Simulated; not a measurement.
# Fe4Se8, a composed functional: a self-consistent calculation at fixed positions

Program: an electronic-structure code (development build), plane waves with its own PAW datasets. The cell is a known structure type with other elements put in, then strained and with its atoms displaced. It was generated, and needn't be a real material.

## Input

Lengths are in Å, energies in eV and positions fractional. Keys for the starting density, mixing and convergence are left out.

```yaml
crystal:
  lattice:
    - [5.766594, -0.000248, -2.1e-05]
    - [-0.000248, 5.766438, 7.4e-05]
    - [-2.1e-05, 7.4e-05, 5.766512]
  atoms:
    - { symbol: Fe, position: [0.002434, 0.006339, 0.00799] }
    - { symbol: Fe, position: [0.496746, 0.014768, 0.50694] }
    - { symbol: Fe, position: [0.490633, 0.508348, 0.985175] }
    - { symbol: Fe, position: [0.984294, 0.485365, 0.490444] }
    - { symbol: Se, position: [0.384124, 0.363937, 0.376415] }
    - { symbol: Se, position: [0.120647, 0.609205, 0.860302] }
    - { symbol: Se, position: [0.885785, 0.115918, 0.631953] }
    - { symbol: Se, position: [0.618309, 0.887823, 0.115375] }
    - { symbol: Se, position: [0.634629, 0.613343, 0.630572] }
    - { symbol: Se, position: [0.883377, 0.379811, 0.103633] }
    - { symbol: Se, position: [0.100589, 0.873943, 0.375408] }
    - { symbol: Se, position: [0.385002, 0.116711, 0.894345] }
kpoints:
  mp_grid: { grid: [3, 3, 3], shift: [0.5, 0.5, 0.5] }
magnetization:
  spin_polarized: false
scf:
  occupations: { method: fermi_dirac }
  lower_state_search: "off"
hamiltonian:
  pseudopotentials: { kind: paw }
  xc: { exchange: b88, correlation: pbe }
basis:
  ecutwfc: 420
```

## Result

- Free energy: -61795.9961 eV per cell, -5149.6663 eV per atom (its zero depends on the PAW datasets)
- Energy extrapolated to zero smearing: -61795.9802 eV per cell
- Valence electrons: 192
- k-points at the start of the run: 14
- Spin: not polarised

Electrons near each atom are the smooth valence density's integral over a sphere (radii in Å: Fe 1.40, Se 1.40). The spheres may overlap, only waves up to 11 Å⁻¹ are summed, and the values aren't ionic charges.

| Atom | Electrons |
|---|---|
| Fe 1 | 16.20 |
| Fe 2 | 16.04 |
| Fe 3 | 16.15 |
| Fe 4 | 16.18 |
| Se 5 | 15.22 |
| Se 6 | 15.27 |
| Se 7 | 15.29 |
| Se 8 | 15.29 |
| Se 9 | 15.27 |
| Se 10 | 15.26 |
| Se 11 | 15.22 |
| Se 12 | 15.33 |

Long-wave Fourier components of the smooth valence density, as its integral over the cell times exp(-iG·r), in electrons:

| h k l | d, Å | Re | Im |
|---|---|---|---|
| 1 0 0 | 5.767 | 1.83 | 2.12 |
| 0 0 1 | 5.766 | 2.61 | 2.90 |
| 0 1 0 | 5.766 | 0.53 | -4.32 |
| 1 -1 0 | 4.078 | 0.29 | -1.86 |
| 1 0 -1 | 4.078 | -0.72 | -0.52 |
| 0 1 1 | 4.078 | -0.20 | -2.80 |
| 1 0 1 | 4.078 | -3.61 | -3.07 |
| 0 1 -1 | 4.077 | 1.94 | 4.37 |
| 1 1 0 | 4.077 | -2.51 | 0.25 |
| 1 -1 -1 | 3.329 | 13.9 | 6.65 |
| 1 -1 1 | 3.329 | 9.42 | 5.05 |
| 1 1 1 | 3.329 | 15.2 | -0.78 |
| 1 1 -1 | 3.329 | 10.9 | -3.54 |
| 2 0 0 | 2.883 | 53.1 | 3.97 |

This state isn't known to be the ground state.
